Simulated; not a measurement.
# Br3PbCs, Hartree-Fock: a self-consistent calculation at fixed positions

Program: an electronic-structure code (development build), plane waves with its own PAW datasets. The cell is strained, with displaced atoms. It was generated, and needn't be a real material.

## Input

Lengths are in Å, energies in eV and positions fractional. Keys for the starting density, mixing and convergence are left out.

```yaml
crystal:
  lattice:
    - [6.03786, 0.133713, 0.016618]
    - [0.133713, 5.734233, 0.180307]
    - [0.016618, 0.180307, 5.565602]
  atoms:
    - { symbol: Br, position: [0.985307, 0.510418, 0.507984] }
    - { symbol: Br, position: [0.497431, 0.077818, 0.51524] }
    - { symbol: Br, position: [0.559882, 0.440878, 0.008569] }
    - { symbol: Pb, position: [0.535243, 0.49996, 0.471048] }
    - { symbol: Cs, position: [0.010938, 0.034685, 0.004237] }
kpoints:
  mp_grid: { grid: [2, 2, 2], shift: [0, 0, 0] }
magnetization:
  spin_polarized: false
scf:
  occupations: { method: fermi_dirac }
hamiltonian:
  pseudopotentials: { kind: paw }
  xc: hf
basis:
  ecutwfc: 420
```

## Result

The hybrid ran on the mesh above. Its free energy and density were then corrected to a 3×3×3 mesh, by adding the change that a PBE run showed between the two meshes.

- Free energy: -25615.4325 eV per cell, -5123.0865 eV per atom (its zero depends on the PAW datasets)
- Valence electrons: 44
- k-points at the start of the run: 8
- Spin: not polarised

Electrons near each atom are the smooth valence density's integral over a sphere (radii in Å: Br 1.40, Pb 1.40, Cs 1.40). The spheres may overlap, only waves up to 11 Å⁻¹ are summed, and the values aren't ionic charges.

| Atom | Electrons |
|---|---|
| Br 1 | 6.18 |
| Br 2 | 6.29 |
| Br 3 | 6.25 |
| Pb 4 | 12.00 |
| Cs 5 | 6.65 |

Long-wave Fourier components of the smooth valence density, as its integral over the cell times exp(-iG·r), in electrons:

| h k l | d, Å | Re | Im |
|---|---|---|---|
| 1 0 0 | 6.033 | -10.1 | 4.61 |
| 0 1 0 | 5.721 | -11.0 | -5.61 |
| 0 0 1 | 5.557 | -10.3 | -1.64 |
| 1 1 0 | 4.248 | 10.1 | -1.63 |
| 0 1 1 | 4.119 | 10.5 | 1.03 |
| 1 0 1 | 4.095 | 10.2 | 0.52 |
| 1 0 -1 | 4.080 | 9.28 | -2.60 |
| 1 -1 0 | 4.061 | 8.91 | -7.12 |
| 0 1 -1 | 3.865 | 9.89 | -2.78 |
| 1 1 1 | 3.459 | 5.58 | -3.08 |
| 1 -1 -1 | 3.348 | 4.94 | 4.20 |
| 1 1 -1 | 3.297 | 5.89 | 1.49 |
| 1 -1 1 | 3.214 | 3.88 | -0.06 |
| 2 0 0 | 3.017 | 17.8 | -4.91 |

This state isn't known to be the ground state.
